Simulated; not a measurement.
# In2O6Ge2, Hartree-Fock: a self-consistent calculation at fixed positions

Program: an electronic-structure code (development build), plane waves with its own PAW datasets. The cell is a known structure type with other elements put in, at an estimated volume. It was generated, and needn't be a real material.

## Input

Lengths are in Å, energies in eV and positions fractional. Keys for the starting density, mixing and convergence are left out.

```yaml
crystal:
  lattice:
    - [2.541795, 4.402514, 0.0]
    - [-2.541795, 4.402514, 0.0]
    - [-2.541795, 1.467501, 5.425505]
  atoms:
    - { symbol: In, position: [0.0, 0.0, 0.0] }
    - { symbol: In, position: [0.5, 0.0, 0.5] }
    - { symbol: O, position: [0.9638, 0.7862, 0.75] }
    - { symbol: O, position: [0.25, 0.2138, 0.75] }
    - { symbol: O, position: [0.5362, 0.5, 0.75] }
    - { symbol: O, position: [0.0362, 0.2138, 0.25] }
    - { symbol: O, position: [0.75, 0.7862, 0.25] }
    - { symbol: O, position: [0.4638, 0.5, 0.25] }
    - { symbol: Ge, position: [0.25, 0.5, 0.75] }
    - { symbol: Ge, position: [0.75, 0.5, 0.25] }
kpoints:
  mp_grid: { grid: [3, 3, 2], shift: [0, 0, 0] }
magnetization:
  spin_polarized: false
scf:
  occupations: { method: cold, width: 0.0238 }
hamiltonian:
  pseudopotentials: { kind: paw }
  xc: hf
basis:
  ecutwfc: 420
```

## Result

The hybrid ran on the mesh above. Its free energy and density were then corrected to a 4×5×4 mesh, by adding the change that a PBE run showed between the two meshes.

- Free energy: -22931.8954 eV per cell, -2293.1895 eV per atom (its zero depends on the PAW datasets)
- Valence electrons: 90
- k-points at the start of the run: 8
- Spin: not polarised

Electrons near each atom are the smooth valence density's integral over a sphere (radii in Å: In 1.40, O 0.95, Ge 1.40). The spheres may overlap, only waves up to 11 Å⁻¹ are summed, and the values aren't ionic charges.

| Atom | Electrons |
|---|---|
| In 1 | 11.37 |
| In 2 | 11.37 |
| O 3 | 6.23 |
| O 4 | 6.23 |
| O 5 | 6.22 |
| O 6 | 6.23 |
| O 7 | 6.23 |
| O 8 | 6.22 |
| Ge 9 | 18.40 |
| Ge 10 | 18.40 |

Long-wave Fourier components of the smooth valence density, as its integral over the cell times exp(-iG·r), in electrons:

| h k l | d, Å | Re | Im |
|---|---|---|---|
| 0 1 0 | 3.872 | -8.98 | 0.00 |
| 1 0 -1 | 3.872 | -8.97 | 0.00 |
| 1 1 1 | 3.872 | -8.98 | 0.00 |
| 0 1 2 | 2.988 | 39.0 | 0.00 |
| 1 0 1 | 2.988 | 39.0 | 0.00 |
| 1 1 -1 | 2.988 | 39.0 | 0.00 |
| 0 0 2 | 2.713 | -30.5 | 0.00 |
| 1 -1 -1 | 2.542 | 19.0 | 0.00 |
| 1 2 1 | 2.542 | 19.0 | 0.00 |
| 2 1 0 | 2.542 | 19.0 | 0.00 |
| 1 2 0 | 2.302 | -17.9 | 0.00 |
| 1 2 2 | 2.302 | 17.9 | 0.00 |
| 1 -1 0 | 2.302 | 17.9 | 0.00 |
| 1 -1 -2 | 2.302 | -17.9 | 0.00 |

This state isn't known to be the ground state.
